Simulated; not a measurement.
# O8W2Na4, a composed functional: a self-consistent calculation at fixed positions

Program: an electronic-structure code (development build), plane waves with its own PAW datasets. The cell is a slab in vacuum. It was generated, and needn't be a real material.

## Input

Lengths are in Å, energies in eV and positions fractional. Keys for the starting density, mixing and convergence are left out.

```yaml
crystal:
  lattice:
    - [6.405844, 0.0, 0.0]
    - [3.294973, 5.533603, 0.0]
    - [0.0, 0.0, 20.888352]
  atoms:
    - { symbol: O, position: [0.392377, 0.393134, 0.47411377] }
    - { symbol: O, position: [0.874587, 0.876359, 0.48046754] }
    - { symbol: O, position: [0.38803, 0.845554, 0.47328037] }
    - { symbol: O, position: [0.571816, 0.037256, 0.59307465] }
    - { symbol: O, position: [0.548287, 0.547371, 0.5851785] }
    - { symbol: O, position: [0.028503, 0.025209, 0.59297234] }
    - { symbol: O, position: [0.843393, 0.390023, 0.47252653] }
    - { symbol: O, position: [0.025292, 0.585254, 0.59051998] }
    - { symbol: W, position: [0.545021, 0.547789, 0.50089772] }
    - { symbol: W, position: [0.881166, 0.877996, 0.56365765] }
    - { symbol: Na, position: [0.045162, 0.04928, 0.40696963] }
    - { symbol: Na, position: [0.207922, 0.224477, 0.5306713] }
    - { symbol: Na, position: [0.048606, 0.542647, 0.40692535] }
    - { symbol: Na, position: [0.541148, 0.04373, 0.40710723] }
kpoints:
  mp_grid: { grid: [3, 3, 1], shift: [0.5, 0.0, 0.0] }
magnetization:
  spin_polarized: false
scf:
  occupations: { method: fermi_dirac }
  lower_state_search: "off"
hamiltonian:
  pseudopotentials: { kind: paw }
  xc: { exchange: r2scan, correlation: pbe }
efield:
  axis: 3
  dipole_correction: true
basis:
  ecutwfc: 500
```

## Result

- Free energy: -31296.6856 eV per cell, -2235.4775 eV per atom (its zero depends on the PAW datasets)
- Energy extrapolated to zero smearing: -31296.5707 eV per cell
- Valence electrons: 112
- k-points at the start of the run: 5
- Spin: not polarised

Electrons near each atom are the smooth valence density's integral over a sphere (radii in Å: O 0.95, W 1.40, Na 1.40). The spheres may overlap, only waves up to 11 Å⁻¹ are summed, and the values aren't ionic charges.

| Atom | Electrons |
|---|---|
| O 1 | 5.81 |
| O 2 | 5.89 |
| O 3 | 5.86 |
| O 4 | 5.65 |
| O 5 | 5.68 |
| O 6 | 5.72 |
| O 7 | 5.87 |
| O 8 | 5.79 |
| W 9 | 14.27 |
| W 10 | 14.43 |
| Na 11 | 8.28 |
| Na 12 | 8.38 |
| Na 13 | 8.27 |
| Na 14 | 8.26 |

Long-wave Fourier components of the smooth valence density, as its integral over the cell times exp(-iG·r), in electrons:

| h k l | d, Å | Re | Im |
|---|---|---|---|
| 0 0 1 | 20.888 | -101 | 1.87 |
| 0 0 2 | 10.444 | 72.7 | -3.43 |
| 0 0 3 | 6.963 | -36.5 | 3.92 |
| 1 1 0 | 5.584 | -0.60 | 7.54 |
| 0 1 0 | 5.534 | 5.39 | 4.32 |
| 1 0 0 | 5.504 | 6.06 | 3.96 |
| 1 1 1 | 5.394 | -3.32 | -2.92 |
| 1 1 -1 | 5.394 | 2.56 | -8.49 |
| 0 1 1 | 5.349 | -7.09 | -3.60 |
| 0 1 -1 | 5.349 | 0.54 | -4.16 |
| 1 0 1 | 5.322 | -7.82 | -3.28 |
| 1 0 -1 | 5.322 | -0.24 | -3.76 |
| 0 0 4 | 5.222 | 3.88 | -2.88 |
| 1 1 2 | 4.924 | 8.10 | -3.29 |

This state isn't known to be the ground state.
